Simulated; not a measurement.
# H8F2N4Zn, a composed functional: a self-consistent calculation at fixed positions

Program: an electronic-structure code (development build), plane waves with its own PAW datasets. The cell is a known structure type with other elements put in, then strained and with its atoms displaced. It was generated, and needn't be a real material.

## Input

Lengths are in Å, energies in eV and positions fractional. Keys for the starting density, mixing and convergence are left out.

```yaml
crystal:
  lattice:
    - [4.04418, 3.57574, 0.01514]
    - [4.049056, -3.581274, 0.025774]
    - [0.977368, 0.004662, -3.609286]
  atoms:
    - { symbol: H, position: [0.354447, 0.00334, 0.453818] }
    - { symbol: H, position: [0.994319, 0.646858, 0.538313] }
    - { symbol: H, position: [0.682204, 0.986842, 0.548321] }
    - { symbol: H, position: [0.989703, 0.304369, 0.486933] }
    - { symbol: F, position: [0.290409, 0.296417, 0.967284] }
    - { symbol: F, position: [0.706904, 0.726396, 0.004684] }
    - { symbol: "N", position: [0.239543, 0.860875, 0.629843] }
    - { symbol: "N", position: [0.132786, 0.793781, 0.401685] }
    - { symbol: "N", position: [0.752726, 0.124642, 0.404909] }
    - { symbol: "N", position: [0.879688, 0.24786, 0.62501] }
    - { symbol: H, position: [0.392078, 0.734746, 0.682838] }
    - { symbol: H, position: [0.266726, 0.605891, 0.299527] }
    - { symbol: H, position: [0.602446, 0.257054, 0.337348] }
    - { symbol: H, position: [0.742903, 0.382531, 0.669259] }
    - { symbol: Zn, position: [0.990036, 0.036938, 0.997398] }
kpoints:
  mp_grid: { grid: [4, 4, 5], shift: [0.0, 0.0, 0.0] }
magnetization:
  spin_polarized: false
scf:
  occupations: { method: fermi_dirac }
  lower_state_search: "off"
hamiltonian:
  pseudopotentials: { kind: paw }
  xc: { exchange: b88, correlation: lyp }
total_charge: -1
basis:
  ecutwfc: 420
```

## Result

- Free energy: -6605.6525 eV per cell, -440.3768 eV per atom (its zero depends on the PAW datasets)
- Energy extrapolated to zero smearing: -6605.6262 eV per cell
- Valence electrons: 55
- k-points at the start of the run: 42
- Spin: not polarised

Electrons near each atom are the smooth valence density's integral over a sphere (radii in Å: H 0.66, F 0.96, N 1.02, Zn 1.40). The spheres may overlap, only waves up to 11 Å⁻¹ are summed, and the values aren't ionic charges.

| Atom | Electrons |
|---|---|
| H 1 | 0.88 |
| H 2 | 0.81 |
| H 3 | 1.22 |
| H 4 | 1.64 |
| F 5 | 6.68 |
| F 6 | 6.67 |
| N 7 | 5.97 |
| N 8 | 5.78 |
| N 9 | 5.73 |
| N 10 | 5.99 |
| H 11 | 0.96 |
| H 12 | 0.70 |
| H 13 | 0.92 |
| H 14 | 1.04 |
| Zn 15 | 12.58 |

Long-wave Fourier components of the smooth valence density, as its integral over the cell times exp(-iG·r), in electrons:

| h k l | d, Å | Re | Im |
|---|---|---|---|
| 0 1 0 | 5.286 | 13.9 | -2.14 |
| 1 0 0 | 5.275 | 12.8 | 0.48 |
| 1 1 0 | 3.911 | 11.4 | -1.55 |
| 0 0 1 | 3.614 | 6.01 | 2.35 |
| 1 -1 0 | 3.579 | 8.18 | 3.62 |
| 1 0 1 | 3.260 | 3.65 | 0.88 |
| 0 1 1 | 3.254 | 3.46 | -1.97 |
| 1 1 1 | 3.077 | -2.77 | -1.19 |
| 0 1 -1 | 2.771 | -0.33 | -0.95 |
| 1 0 -1 | 2.764 | -0.03 | -0.34 |
| 0 2 0 | 2.643 | -8.68 | -0.94 |
| 2 0 0 | 2.638 | -7.43 | 0.99 |
| 1 -1 1 | 2.547 | 23.9 | 3.07 |
| 1 -1 -1 | 2.539 | 24.7 | 3.06 |

This state isn't known to be the ground state.
